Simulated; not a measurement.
# Ru2TmB2, PBE +U: a self-consistent calculation at fixed positions

Program: an electronic-structure code (development build), plane waves with its own PAW datasets. The cell is a crystal's, with a point defect. It was generated, and needn't be a real material.

## Input

Lengths are in Å, energies in eV and positions fractional. Keys for the starting density, mixing and convergence are left out.

```yaml
crystal:
  lattice:
    - [2.679446, 4.587007, -0.017062]
    - [-2.826341, 4.671818, -0.014522]
    - [-0.001401, -0.010058, 3.029512]
  atoms:
    - { symbol: Ru, position: [0.465317, 0.019731, 0.559577], spin: 2.0 }
    - { symbol: Ru, position: [0.004287, 0.513513, 0.458701], spin: 2.0 }
    - { symbol: Tm, position: [0.019506, 0.995472, 0.969827], spin: -2.0 }
    - { symbol: B, position: [0.316584, 0.335025, 0.995621], spin: 0.0 }
    - { symbol: B, position: [0.689407, 0.696484, 0.036473], spin: 0.0 }
kpoints:
  mp_grid: { grid: [4, 4, 6], shift: [0.5, 0.0, 0.5] }
magnetization:
  spin_polarized: true
scf:
  occupations: { method: fermi_dirac, width: 0.014 }
hamiltonian:
  pseudopotentials: { kind: paw }
  xc: pbe
  hubbard:
    projectors: all-electron-ortho-atomic
    sites: [{ species: Tm, l: f, u_eff: 2.09 }]
basis:
  ecutwfc: 420
```

## Result

- Free energy: -24980.3831 eV per cell, -4996.0766 eV per atom (its zero depends on the PAW datasets)
- Energy extrapolated to zero smearing: -24980.3804 eV per cell
- Valence electrons: 61
- k-points at the start of the run: 48
- Spin: collinear
- Total spin moment of the cell: about -1.5 μB

Electrons near each atom are the smooth valence density's integral over a sphere (radii in Å: Ru 1.40, Tm 1.40, B 1.15). The spheres may overlap, only waves up to 11 Å⁻¹ are summed, and the values aren't ionic charges. The spin moments are the program's own, from other spheres that don't overlap.

| Atom | Electrons | Spin moment, μB |
|---|---|---|
| Ru 1 | 15.56 | -0.03 |
| Ru 2 | 15.67 | -0.02 |
| Tm 3 | 20.94 | -1.47 |
| B 4 | 3.03 | 0.00 |
| B 5 | 2.98 | 0.00 |

Eigenvalues of the Hubbard occupation matrices (spin up; spin down):

- Tm 3 4f: 0.01 0.54 0.99 0.99 0.99 0.99 1.00; 0.99 1.00 1.00 1.00 1.00 1.00 1.00

Long-wave Fourier components of the smooth valence density, as the integral over the cell of the density times exp(-iG·r), in electrons:

| h k l | d, Å | Re | Im |
|---|---|---|---|
| 0 1 0 | 4.797 | 17.4 | 0.24 |
| 1 0 0 | 4.667 | 17.6 | -5.46 |
| 1 1 0 | 4.628 | -9.38 | -1.24 |
| 0 0 1 | 3.030 | -0.36 | 3.77 |
| 1 -1 0 | 2.752 | -0.10 | -5.61 |
| 1 2 0 | 2.728 | 16.6 | -2.86 |
| 2 1 0 | 2.656 | 15.8 | 0.39 |
| 0 1 -1 | 2.564 | 12.9 | -7.23 |
| 0 1 1 | 2.558 | 14.3 | 8.65 |
| 1 0 -1 | 2.546 | 11.5 | 2.53 |
| 1 1 -1 | 2.542 | 27.1 | -3.23 |
| 1 0 1 | 2.536 | 13.9 | -2.23 |
| 1 1 1 | 2.527 | 28.2 | 0.65 |
| 0 2 0 | 2.398 | 27.2 | -2.16 |

This state isn't known to be the ground state. An open f shell has many self-consistent states, and a run often ends in a higher one.
